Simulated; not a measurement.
# Ag2Cs2Se6Zn2, r2SCAN: a self-consistent calculation at fixed positions

Program: an electronic-structure code (development build), plane waves with its own PAW datasets. The cell is a known structure type with other elements put in, at an estimated volume. It was generated, and needn't be a real material.

## Input

Lengths are in Å, energies in eV and positions fractional. Keys for the starting density, mixing and convergence are left out.

```yaml
crystal:
  lattice:
    - [4.073248, 0.0, 0.0]
    - [2.036624, -7.869914, 0.0]
    - [0.0, 0.0, -10.774919]
  atoms:
    - { symbol: Ag, position: [0.0, 0.0, 0.0] }
    - { symbol: Ag, position: [0.0, 0.0, 0.5] }
    - { symbol: Cs, position: [0.74146, 0.51708, 0.75] }
    - { symbol: Cs, position: [0.25854, 0.48292, 0.25] }
    - { symbol: Se, position: [0.38274, 0.23452, 0.94461] }
    - { symbol: Se, position: [0.61726, 0.76548, 0.44461] }
    - { symbol: Se, position: [0.61726, 0.76548, 0.05539] }
    - { symbol: Se, position: [0.38274, 0.23452, 0.55539] }
    - { symbol: Se, position: [0.05479, 0.89042, 0.75] }
    - { symbol: Se, position: [0.94521, 0.10958, 0.25] }
    - { symbol: Zn, position: [0.46031, 0.07938, 0.75] }
    - { symbol: Zn, position: [0.53969, 0.92062, 0.25] }
kpoints:
  mp_grid: { grid: [5, 3, 2], shift: [0.5, 0.5, 0.0] }
magnetization:
  spin_polarized: false
scf:
  occupations: { method: fermi_dirac }
  lower_state_search: "off"
hamiltonian:
  pseudopotentials: { kind: paw }
  xc: r2scan
basis:
  ecutwfc: 500
```

## Result

- Free energy: -66106.7614 eV per cell, -5508.8968 eV per atom (its zero depends on the PAW datasets)
- Energy extrapolated to zero smearing: -66106.5941 eV per cell
- Valence electrons: 176
- k-points at the start of the run: 16
- Spin: not polarised

Electrons near each atom are the smooth valence density's integral over a sphere (radii in Å: Ag 1.40, Cs 1.40, Se 1.40, Zn 1.40). The spheres may overlap, only waves up to 11 Å⁻¹ are summed, and the values aren't ionic charges.

| Atom | Electrons |
|---|---|
| Ag 1 | 17.86 |
| Ag 2 | 17.86 |
| Cs 3 | 6.66 |
| Cs 4 | 6.66 |
| Se 5 | 14.94 |
| Se 6 | 14.94 |
| Se 7 | 14.94 |
| Se 8 | 14.94 |
| Se 9 | 15.01 |
| Se 10 | 15.01 |
| Zn 11 | 11.34 |
| Zn 12 | 11.34 |

Long-wave Fourier components of the smooth valence density, as its integral over the cell times exp(-iG·r), in electrons:

| h k l | d, Å | Re | Im |
|---|---|---|---|
| 0 1 0 | 7.870 | 69.5 | 0.00 |
| 0 1 1 | 6.355 | 10.2 | 0.00 |
| 0 1 -1 | 6.355 | -10.2 | 0.00 |
| 0 0 2 | 5.388 | 14.8 | 0.00 |
| 0 1 2 | 4.446 | 7.30 | 0.00 |
| 0 1 -2 | 4.446 | 7.30 | 0.00 |
| 1 0 0 | 3.943 | -3.17 | 0.00 |
| 1 1 0 | 3.943 | -3.17 | 0.00 |
| 0 2 0 | 3.935 | 3.90 | 0.00 |
| 1 0 1 | 3.703 | 15.7 | 0.00 |
| 1 0 -1 | 3.703 | -15.7 | 0.00 |
| 1 1 1 | 3.703 | -15.7 | 0.00 |
| 1 1 -1 | 3.703 | 15.7 | 0.00 |
| 0 2 1 | 3.696 | -3.43 | 0.00 |

This state isn't known to be the ground state.
